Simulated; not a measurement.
# Nb6Mn6Si6, PBE +U: a self-consistent calculation at fixed positions

Program: an electronic-structure code (development build), plane waves with its own PAW datasets. The cell is a slab in vacuum. It was generated, and needn't be a real material.

## Input

Lengths are in Å, energies in eV and positions fractional. Keys for the starting density, mixing and convergence are left out.

```yaml
crystal:
  lattice:
    - [6.430878, 0.0, 0.0]
    - [-3.116024, -5.584798, 0.0]
    - [0.0, 0.0, 22.60917324]
  atoms:
    - { symbol: Nb, position: [0.990928, 0.601053, 0.38084422], spin: 1.0 }
    - { symbol: Nb, position: [0.967617, 0.5884, 0.54721096], spin: 1.0 }
    - { symbol: Nb, position: [0.412438, 0.414685, 0.37795513], spin: 1.0 }
    - { symbol: Nb, position: [0.434882, 0.450947, 0.54166826], spin: 1.0 }
    - { symbol: Nb, position: [0.599493, 0.988761, 0.37695066], spin: 1.0 }
    - { symbol: Nb, position: [0.558989, 0.990036, 0.54204699], spin: -1.0 }
    - { symbol: Mn, position: [0.023804, 0.294358, 0.45658545], spin: -4.5 }
    - { symbol: Mn, position: [0.993079, 0.268965, 0.61194582], spin: -4.5 }
    - { symbol: Mn, position: [0.738308, 0.743689, 0.45332586], spin: -4.5 }
    - { symbol: Mn, position: [0.824992, 0.796148, 0.61964567], spin: -4.5 }
    - { symbol: Mn, position: [0.228365, 0.002073, 0.45948853], spin: -4.5 }
    - { symbol: Mn, position: [0.259442, 0.04129, 0.6240464], spin: 4.5 }
    - { symbol: Si, position: [0.658115, 0.356236, 0.46406629] }
    - { symbol: Si, position: [0.66142, 0.375957, 0.60982902] }
    - { symbol: Si, position: [0.342077, 0.678008, 0.45448841] }
    - { symbol: Si, position: [0.379092, 0.741299, 0.61695336] }
    - { symbol: Si, position: [0.96777, 0.00051, 0.3759536] }
    - { symbol: Si, position: [0.079426, 0.048533, 0.52688607] }
kpoints:
  mp_grid: { grid: [3, 3, 1], shift: [0.5, 0.5, 0.0] }
magnetization:
  spin_polarized: true
scf:
  occupations: { method: fermi_dirac }
hamiltonian:
  pseudopotentials: { kind: paw }
  xc: pbe
  hubbard:
    sites: [{ species: Mn, l: d, u_eff: 3.34 }]
    projectors: all-electron-ortho-atomic
efield:
  axis: 3
  dipole_correction: true
  amplitude: 0.085
basis:
  ecutwfc: 420
```

## Result

- Free energy: -54501.9980 eV per cell, -3027.8888 eV per atom (its zero depends on the PAW datasets)
- Energy extrapolated to zero smearing: -54501.7753 eV per cell
- Valence electrons: 192
- k-points at the start of the run: 5
- Spin: collinear
- Total spin moment of the cell: about -13.1 μB

Electrons near each atom are the smooth valence density's integral over a sphere (radii in Å: Nb 1.40, Mn 1.40, Si 1.40). The spheres may overlap, only waves up to 11 Å⁻¹ are summed, and the values aren't ionic charges. The spin moments are the program's own, from other spheres that don't overlap.

| Atom | Electrons | Spin moment, μB |
|---|---|---|
| Nb 1 | 11.23 | 0.42 |
| Nb 2 | 11.67 | 0.17 |
| Nb 3 | 11.20 | 0.27 |
| Nb 4 | 11.68 | 0.01 |
| Nb 5 | 11.30 | 0.07 |
| Nb 6 | 11.54 | 0.16 |
| Mn 7 | 14.69 | -3.42 |
| Mn 8 | 14.25 | -4.00 |
| Mn 9 | 14.87 | -3.31 |
| Mn 10 | 14.41 | -3.79 |
| Mn 11 | 15.05 | -2.71 |
| Mn 12 | 14.46 | 3.65 |
| Si 13 | 3.89 | 0.03 |
| Si 14 | 4.08 | -0.01 |
| Si 15 | 3.98 | 0.03 |
| Si 16 | 3.72 | 0.00 |
| Si 17 | 3.74 | 0.02 |
| Si 18 | 4.52 | 0.05 |

Long-wave Fourier components of the smooth valence density, as the integral over the cell of the density times exp(-iG·r), in electrons:

| h k l | d, Å | Re | Im |
|---|---|---|---|
| 0 0 1 | 22.609 | -161 | 3.03 |
| 0 0 2 | 11.305 | 85.1 | -4.23 |
| 0 0 3 | 7.536 | -5.75 | 1.69 |
| 0 0 4 | 5.652 | -40.9 | 5.20 |
| 1 0 0 | 5.616 | 14.8 | -0.09 |
| 0 1 0 | 5.585 | 9.00 | 1.51 |
| 1 -1 0 | 5.530 | 15.4 | -4.28 |
| 1 0 1 | 5.450 | -10.7 | 8.44 |
| 1 0 -1 | 5.450 | -13.8 | -7.92 |
| 0 1 1 | 5.422 | -3.95 | 7.07 |
| 0 1 -1 | 5.422 | -8.66 | -9.48 |
| 1 -1 1 | 5.372 | -8.21 | 7.92 |
| 1 -1 -1 | 5.372 | -17.2 | -1.52 |
| 1 0 2 | 5.029 | 4.26 | -10.8 |

This state isn't known to be the ground state.
